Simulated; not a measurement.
# Li2BrSiS4, PBE with spin-orbit coupling: a self-consistent calculation at fixed positions

Program: an electronic-structure code (development build), plane waves with its own PAW datasets. The cell is a known structure type with other elements put in, at an estimated volume. It was generated, and needn't be a real material.

## Input

Lengths are in Å, energies in eV and positions fractional. Keys for the starting density, mixing and convergence are left out.

```yaml
crystal:
  lattice:
    - [-3.218686, 3.218686, 3.852033]
    - [3.218686, -3.218686, 3.852033]
    - [3.218686, 3.218686, -3.852033]
  atoms:
    - { symbol: Li, position: [0.75, 0.25, 0.5] }
    - { symbol: Li, position: [0.25, 0.75, 0.5] }
    - { symbol: Br, position: [0.5, 0.5, 0.0] }
    - { symbol: Si, position: [0.0, 0.0, 0.0] }
    - { symbol: S, position: [0.34781, 0.34781, 0.38182] }
    - { symbol: S, position: [0.65219, 0.03401, 0.0] }
    - { symbol: S, position: [0.96599, 0.96599, 0.61818] }
    - { symbol: S, position: [0.03401, 0.65219, 0.0] }
kpoints:
  mp_grid: { grid: [4, 4, 4], shift: [0.0, 0.0, 0.0] }
magnetization:
  noncollinear: true
  spin_orbit: true
scf:
  occupations: { method: methfessel_paxton, width: 0.0258 }
hamiltonian:
  pseudopotentials: { kind: paw_fr }
  xc: pbe
basis:
  ecutwfc: 420
```

## Result

- Free energy: -7441.0785 eV per cell, -930.1348 eV per atom (its zero depends on the PAW datasets)
- Energy extrapolated to zero smearing: -7441.0783 eV per cell
- Valence electrons: 41
- k-points at the start of the run: 64 (the crystal's symmetry wasn't imposed)
- Spin: spinor wavefunctions, with every site's spin moment under 0.01 μB

Electrons near each atom are the smooth valence density's integral over a sphere (radii in Å: Li 1.40, Br 1.40, Si 1.40, S 1.32). The spheres may overlap, only waves up to 11 Å⁻¹ are summed, and the values aren't ionic charges.

| Atom | Electrons |
|---|---|
| Li 1 | 2.82 |
| Li 2 | 2.82 |
| Br 3 | 5.77 |
| Si 4 | 4.18 |
| S 5 | 5.34 |
| S 6 | 5.34 |
| S 7 | 5.34 |
| S 8 | 5.34 |

Long-wave Fourier components of the smooth valence density, as its integral over the cell times exp(-iG·r), in electrons:

| h k l | d, Å | Re | Im |
|---|---|---|---|
| 0 1 0 | 4.940 | 0.98 | 0.00 |
| 0 1 -1 | 4.940 | 0.98 | 0.00 |
| 1 0 0 | 4.940 | 0.98 | 0.00 |
| 1 0 -1 | 4.940 | 0.98 | 0.00 |
| 0 0 1 | 4.552 | 4.56 | 0.00 |
| 1 -1 0 | 4.552 | 4.56 | 0.00 |
| 1 1 -1 | 3.852 | -4.23 | 0.00 |
| 1 -1 1 | 3.219 | -0.48 | 0.00 |
| 1 -1 -1 | 3.219 | -0.48 | 0.00 |
| 0 2 -1 | 2.941 | 6.84 | -8.14 |
| 1 1 0 | 2.941 | 6.84 | 8.14 |
| 1 1 -2 | 2.941 | 6.84 | 8.14 |
| 2 0 -1 | 2.941 | 6.84 | -8.14 |
| 0 1 1 | 2.697 | -2.81 | 4.58 |

This state isn't known to be the ground state.
